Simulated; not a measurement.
# OPa, r2SCAN with spin-orbit coupling: a self-consistent calculation at fixed positions

Program: an electronic-structure code (development build), plane waves with its own PAW datasets. The cell matches entry 2311026 of the Crystallography Open Database, at 0.949 times its volume per atom.

## Input

Lengths are in Å, energies in eV and positions fractional. Keys for the starting density, mixing and convergence are left out.

```yaml
crystal:
  lattice:
    - [0.0, 2.43742, 2.43742]
    - [2.43742, 0.0, 2.43742]
    - [2.43742, 2.43742, 0.0]
  atoms:
    - { symbol: O, position: [0.0, 0.0, 0.0] }
    - { symbol: Pa, position: [0.5, 0.5, 0.5] }
kpoints:
  mp_grid: { grid: [6, 6, 6], shift: [0.0, 0.0, 0.0] }
magnetization:
  noncollinear: true
  spin_orbit: true
scf:
  occupations: { method: fermi_dirac, width: 0.0233 }
hamiltonian:
  pseudopotentials: { kind: paw_fr }
  xc: r2scan
basis:
  ecutwfc: 500
```

## Result

- Free energy: -14198.1803 eV per cell, -7099.0902 eV per atom (its zero depends on the PAW datasets)
- Energy extrapolated to zero smearing: -14198.1753 eV per cell
- Valence electrons: 19
- k-points at the start of the run: 16
- Spin: spinor wavefunctions, with every site's spin moment under 0.01 μB

Electrons near each atom are the smooth valence density's integral over a sphere (radii in Å: O 0.95, Pa 1.40). The spheres may overlap, only waves up to 11 Å⁻¹ are summed, and the values aren't ionic charges.

| Atom | Electrons |
|---|---|
| O 1 | 5.79 |
| Pa 2 | 9.94 |

Long-wave Fourier components of the smooth valence density, as its integral over the cell times exp(-iG·r), in electrons:

| h k l | d, Å | Re | Im |
|---|---|---|---|
| 0 1 0 | 2.814 | 0.05 | 0.00 |
| 1 0 0 | 2.814 | 0.05 | 0.00 |
| 1 1 1 | 2.814 | 0.05 | 0.00 |
| 0 0 1 | 2.814 | 0.05 | 0.00 |
| 0 1 1 | 2.437 | 6.75 | 0.00 |
| 1 0 1 | 2.437 | 6.75 | 0.00 |
| 1 1 0 | 2.437 | 6.75 | 0.00 |
| 0 1 -1 | 1.724 | 3.27 | 0.00 |
| 1 0 -1 | 1.724 | 3.27 | 0.00 |
| 1 1 2 | 1.724 | 3.27 | 0.00 |
| 1 2 1 | 1.724 | 3.27 | 0.00 |
| 1 -1 0 | 1.724 | 3.27 | 0.00 |
| 2 1 1 | 1.724 | 3.27 | 0.00 |
| 0 2 1 | 1.470 | 1.55 | 0.00 |

A later search on this cell and these settings reached a state 14 meV per atom lower, so the state above isn't the ground state.
